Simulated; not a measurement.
# Sr2Pt2Hg2, r2SCAN: a self-consistent calculation at fixed positions

Program: an electronic-structure code (development build), plane waves with its own PAW datasets. The cell is a known structure type with other elements put in, at an estimated volume. It was generated, and needn't be a real material.

## Input

Lengths are in Å, energies in eV and positions fractional. Keys for the starting density, mixing and convergence are left out.

```yaml
crystal:
  lattice:
    - [4.655491, 0.0, 0.0]
    - [-2.327746, 4.031774, 0.0]
    - [0.0, 0.0, 8.096506]
  atoms:
    - { symbol: Sr, position: [0.0, 0.0, 0.0] }
    - { symbol: Sr, position: [0.0, 0.0, 0.5] }
    - { symbol: Pt, position: [0.3333, 0.6667, 0.25] }
    - { symbol: Pt, position: [0.6666, 0.3333, 0.75] }
    - { symbol: Hg, position: [0.3333, 0.6667, 0.75] }
    - { symbol: Hg, position: [0.6666, 0.3333, 0.25] }
kpoints:
  mp_grid: { grid: [5, 5, 3], shift: [0.0, 0.0, 0.0] }
magnetization:
  spin_polarized: false
scf:
  occupations: { method: fermi_dirac, width: 0.0174 }
  lower_state_search: "off"
hamiltonian:
  pseudopotentials: { kind: paw }
  xc: r2scan
basis:
  ecutwfc: 500
```

## Result

- Free energy: -59843.6703 eV per cell, -9973.9450 eV per atom (its zero depends on the PAW datasets)
- Energy extrapolated to zero smearing: -59843.6687 eV per cell
- Valence electrons: 96
- k-points at the start of the run: 18
- Spin: not polarised

Electrons near each atom are the smooth valence density's integral over a sphere (radii in Å: Sr 1.40, Pt 1.40, Hg 1.40). The spheres may overlap, only waves up to 11 Å⁻¹ are summed, and the values aren't ionic charges.

| Atom | Electrons |
|---|---|
| Sr 1 | 8.01 |
| Sr 2 | 8.01 |
| Pt 3 | 17.02 |
| Pt 4 | 17.02 |
| Hg 5 | 18.76 |
| Hg 6 | 18.76 |

Long-wave Fourier components of the smooth valence density, as its integral over the cell times exp(-iG·r), in electrons:

| h k l | d, Å | Re | Im |
|---|---|---|---|
| 0 0 2 | 4.048 | -45.4 | 0.00 |
| 0 1 0 | 4.032 | -16.5 | 0.00 |
| 1 0 0 | 4.032 | -16.5 | -0.01 |
| 1 -1 0 | 4.032 | -16.5 | -0.01 |
| 0 1 1 | 3.609 | -2.75 | 0.00 |
| 0 1 -1 | 3.609 | 2.75 | 0.00 |
| 1 0 1 | 3.609 | 2.75 | 0.00 |
| 1 0 -1 | 3.609 | -2.75 | 0.00 |
| 1 -1 1 | 3.609 | -2.75 | 0.00 |
| 1 -1 -1 | 3.609 | 2.75 | 0.00 |
| 0 1 2 | 2.857 | 31.0 | 0.00 |
| 0 1 -2 | 2.857 | 31.0 | 0.00 |
| 1 0 2 | 2.857 | 31.0 | 0.01 |
| 1 0 -2 | 2.857 | 31.0 | 0.01 |

This state isn't known to be the ground state.
